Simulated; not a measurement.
# Mo5Sr2O9, a composed functional: a self-consistent calculation at fixed positions

Program: an electronic-structure code (development build), plane waves with its own PAW datasets. The cell is a known structure type with other elements put in, then strained and with its atoms displaced. It was generated, and needn't be a real material.

## Input

Lengths are in Å, energies in eV and positions fractional. Keys for the starting density, mixing and convergence are left out.

```yaml
crystal:
  lattice:
    - [3.979129, -0.004779, -0.003705]
    - [-0.004779, 3.982693, -0.004629]
    - [-0.010772, -0.013461, 11.619859]
  atoms:
    - { symbol: Mo, position: [0.004418, 0.473501, 0.496289] }
    - { symbol: Mo, position: [0.487744, 0.984485, 0.510421] }
    - { symbol: Mo, position: [0.534693, 0.483397, 0.333374] }
    - { symbol: Mo, position: [0.478633, 0.498282, 0.672057] }
    - { symbol: Mo, position: [0.461931, 0.526475, 0.009849] }
    - { symbol: Sr, position: [0.974409, 0.969918, 0.158976] }
    - { symbol: Sr, position: [0.056427, 0.055514, 0.832745] }
    - { symbol: O, position: [0.511015, 0.980265, 0.994814] }
    - { symbol: O, position: [0.993901, 0.521646, 0.997579] }
    - { symbol: O, position: [0.522254, 0.49414, 0.154324] }
    - { symbol: O, position: [0.486755, 0.495782, 0.82544] }
    - { symbol: O, position: [0.49904, 0.993407, 0.352056] }
    - { symbol: O, position: [0.960856, 0.521312, 0.33441] }
    - { symbol: O, position: [0.488535, 0.984338, 0.662309] }
    - { symbol: O, position: [0.054183, 0.49527, 0.665449] }
    - { symbol: O, position: [0.013418, 0.997149, 0.493527] }
kpoints:
  mp_grid: { grid: [5, 5, 2], shift: [0.5, 0.0, 0.0] }
magnetization:
  spin_polarized: false
scf:
  occupations: { method: fermi_dirac }
  lower_state_search: "off"
hamiltonian:
  pseudopotentials: { kind: paw }
  xc: { exchange: { pbe: 0.81, rpbe: 0.19 }, correlation: lda }
total_charge: -1
basis:
  ecutwfc: 420
```

## Result

- Free energy: -37360.7586 eV per cell, -2335.0474 eV per atom (its zero depends on the PAW datasets)
- Energy extrapolated to zero smearing: -37360.6113 eV per cell
- Valence electrons: 145
- k-points at the start of the run: 26
- Spin: not polarised

Electrons near each atom are the smooth valence density's integral over a sphere (radii in Å: Mo 1.40, Sr 1.40, O 0.95). The spheres may overlap, only waves up to 11 Å⁻¹ are summed, and the values aren't ionic charges.

| Atom | Electrons |
|---|---|
| Mo 1 | 13.82 |
| Mo 2 | 14.28 |
| Mo 3 | 13.98 |
| Mo 4 | 14.51 |
| Mo 5 | 14.33 |
| Sr 6 | 8.13 |
| Sr 7 | 8.15 |
| O 8 | 5.88 |
| O 9 | 5.87 |
| O 10 | 6.00 |
| O 11 | 5.93 |
| O 12 | 5.98 |
| O 13 | 6.08 |
| O 14 | 6.06 |
| O 15 | 6.07 |
| O 16 | 6.02 |

Long-wave Fourier components of the smooth valence density, as its integral over the cell times exp(-iG·r), in electrons:

| h k l | d, Å | Re | Im |
|---|---|---|---|
| 0 0 1 | 11.620 | -17.4 | 0.95 |
| 0 0 2 | 5.810 | 17.6 | -1.61 |
| 0 1 0 | 3.983 | -22.7 | 1.17 |
| 1 0 0 | 3.979 | -22.7 | -4.11 |
| 0 0 3 | 3.873 | 12.5 | -5.57 |
| 0 1 -1 | 3.770 | -7.09 | 1.90 |
| 1 0 -1 | 3.767 | -12.4 | 1.09 |
| 0 1 1 | 3.765 | -2.38 | 3.66 |
| 1 0 1 | 3.762 | 5.70 | -2.19 |
| 0 1 -2 | 3.288 | 3.22 | 2.37 |
| 1 0 -2 | 3.286 | 6.50 | -4.44 |
| 0 1 2 | 3.281 | 9.06 | 3.05 |
| 1 0 2 | 3.280 | 2.03 | 0.26 |
| 0 0 4 | 2.905 | 8.11 | -1.81 |

This state isn't known to be the ground state.
